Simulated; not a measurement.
# Ca8As4, a composed functional: a self-consistent calculation at fixed positions

Program: an electronic-structure code (development build), plane waves with its own PAW datasets. The cell is a slab in vacuum. It was generated, and needn't be a real material.

## Input

Lengths are in Å, energies in eV and positions fractional. Keys for the starting density, mixing and convergence are left out.

```yaml
crystal:
  lattice:
    - [4.519552, 0.0, 0.0]
    - [2.375609, -7.846464, 0.0]
    - [0.0, 0.0, 24.87750186]
  atoms:
    - { symbol: Ca, position: [0.475906, 0.007018, 0.34167418] }
    - { symbol: Ca, position: [0.439762, 0.161668, 0.51760116] }
    - { symbol: Ca, position: [0.961907, 0.084175, 0.42969706] }
    - { symbol: Ca, position: [0.890158, 0.239993, 0.60013538] }
    - { symbol: Ca, position: [0.295601, 0.394663, 0.40366876] }
    - { symbol: Ca, position: [0.258371, 0.545657, 0.57476336] }
    - { symbol: Ca, position: [0.592857, 0.781085, 0.46040778] }
    - { symbol: Ca, position: [0.567362, 0.921033, 0.6281348] }
    - { symbol: As, position: [0.088943, 0.753546, 0.36986885] }
    - { symbol: As, position: [0.027342, 0.918059, 0.54497101] }
    - { symbol: As, position: [0.840126, 0.422548, 0.48998557] }
    - { symbol: As, position: [0.690553, 0.548405, 0.65832582] }
kpoints:
  mp_grid: { grid: [4, 3, 1], shift: [0.5, 0.5, 0.0] }
magnetization:
  spin_polarized: false
scf:
  occupations: { method: fermi_dirac }
  lower_state_search: "off"
hamiltonian:
  pseudopotentials: { kind: paw }
  xc: { exchange: rpw86, correlation: lda }
efield:
  axis: 3
  dipole_correction: true
basis:
  ecutwfc: 420
```

## Result

- Free energy: -34565.3834 eV per cell, -2880.4486 eV per atom (its zero depends on the PAW datasets)
- Energy extrapolated to zero smearing: -34565.2509 eV per cell
- Valence electrons: 140
- k-points at the start of the run: 6
- Spin: not polarised

Electrons near each atom are the smooth valence density's integral over a sphere (radii in Å: Ca 1.40, As 1.40). The spheres may overlap, only waves up to 11 Å⁻¹ are summed, and the values aren't ionic charges.

| Atom | Electrons |
|---|---|
| Ca 1 | 8.45 |
| Ca 2 | 8.65 |
| Ca 3 | 8.61 |
| Ca 4 | 8.61 |
| Ca 5 | 8.46 |
| Ca 6 | 8.49 |
| Ca 7 | 8.47 |
| Ca 8 | 8.44 |
| As 9 | 14.07 |
| As 10 | 14.25 |
| As 11 | 14.22 |
| As 12 | 13.96 |

Long-wave Fourier components of the smooth valence density, as its integral over the cell times exp(-iG·r), in electrons:

| h k l | d, Å | Re | Im |
|---|---|---|---|
| 0 0 1 | 24.878 | -113 | 2.80 |
| 0 0 2 | 12.439 | 51.3 | -3.48 |
| 0 0 3 | 8.293 | 3.46 | 2.39 |
| 0 1 0 | 7.846 | 2.04 | 7.47 |
| 0 1 1 | 7.483 | 0.42 | -14.2 |
| 0 1 -1 | 7.483 | -5.86 | 9.79 |
| 0 1 2 | 6.636 | -1.18 | 1.32 |
| 0 1 -2 | 6.636 | 8.31 | -19.2 |
| 0 0 4 | 6.219 | -22.8 | -1.92 |
| 0 1 3 | 5.699 | 0.93 | 21.0 |
| 0 1 -3 | 5.699 | -5.93 | 11.7 |
| 0 0 5 | 4.976 | 9.49 | 3.60 |
| 0 1 4 | 4.874 | 0.13 | -32.4 |
| 0 1 -4 | 4.874 | -1.76 | 4.75 |

This state isn't known to be the ground state.
